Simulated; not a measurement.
# Si2Mo2PrC, r2SCAN: a self-consistent calculation at fixed positions

Program: an electronic-structure code (development build), plane waves with its own PAW datasets. The cell is strained, with displaced atoms. It was generated, and needn't be a real material.

## Input

Lengths are in Å, energies in eV and positions fractional. Keys for the starting density, mixing and convergence are left out.

```yaml
crystal:
  lattice:
    - [4.361969, -0.007224, -0.070375]
    - [-0.007224, 4.328664, -0.021914]
    - [-0.090339, -0.028131, 5.487903]
  atoms:
    - { symbol: Si, position: [0.531904, 0.515178, 0.28549] }
    - { symbol: Si, position: [0.481819, 0.516304, 0.722993] }
    - { symbol: Mo, position: [0.013166, 0.512155, 0.025803], spin: 2.0 }
    - { symbol: Mo, position: [0.482073, 0.980772, 0.996825], spin: 2.0 }
    - { symbol: Pr, position: [0.019998, 0.018318, 0.498266], spin: 2.0 }
    - { symbol: C, position: [0.923793, 0.028837, 0.968374] }
kpoints:
  mp_grid: { grid: [4, 4, 4], shift: [0.5, 0.5, 0.0] }
magnetization:
  spin_polarized: true
  magnetic_field: 6.83
scf:
  occupations: { method: fermi_dirac }
hamiltonian:
  pseudopotentials: { kind: paw }
  xc: r2scan
basis:
  ecutwfc: 500
```

## Result

- Free energy: -18415.7245 eV per cell, -3069.2874 eV per atom (its zero depends on the PAW datasets)
- Energy extrapolated to zero smearing: -18415.6649 eV per cell
- Valence electrons: 53
- k-points at the start of the run: 32
- Spin: collinear
- Total spin moment of the cell: about 2.1 μB

Electrons near each atom are the smooth valence density's integral over a sphere (radii in Å: Si 1.40, Mo 1.40, Pr 1.40, C 1.06). The spheres may overlap, only waves up to 11 Å⁻¹ are summed, and the values aren't ionic charges. The spin moments are the program's own, from other spheres that don't overlap.

| Atom | Electrons | Spin moment, μB |
|---|---|---|
| Si 1 | 3.55 | -0.01 |
| Si 2 | 3.50 | -0.01 |
| Mo 3 | 12.73 | -0.04 |
| Mo 4 | 12.89 | -0.05 |
| Pr 5 | 10.41 | 2.05 |
| C 6 | 3.88 | 0.00 |

Long-wave Fourier components of the smooth valence density, as its integral over the cell times exp(-iG·r), in electrons:

| h k l | d, Å | Re | Im |
|---|---|---|---|
| 0 0 1 | 5.486 | 15.4 | -1.03 |
| 1 0 0 | 4.360 | 6.73 | -1.47 |
| 0 1 0 | 4.329 | 6.90 | 0.98 |
| 1 0 -1 | 3.469 | -4.01 | 1.58 |
| 0 1 -1 | 3.415 | -3.53 | -0.08 |
| 0 1 1 | 3.381 | -3.18 | 3.99 |
| 1 0 1 | 3.360 | -3.63 | -0.88 |
| 1 -1 0 | 3.077 | -5.85 | 1.80 |
| 1 1 0 | 3.066 | -5.32 | -1.57 |
| 0 0 2 | 2.743 | 18.8 | -0.92 |
| 1 1 -1 | 2.712 | -16.1 | -0.06 |
| 1 -1 -1 | 2.702 | -16.5 | 0.25 |
| 1 -1 1 | 2.666 | -17.2 | 2.68 |
| 1 1 1 | 2.643 | -15.8 | 2.54 |

This state isn't known to be the ground state. An open f shell has many self-consistent states, and a run often ends in a higher one.
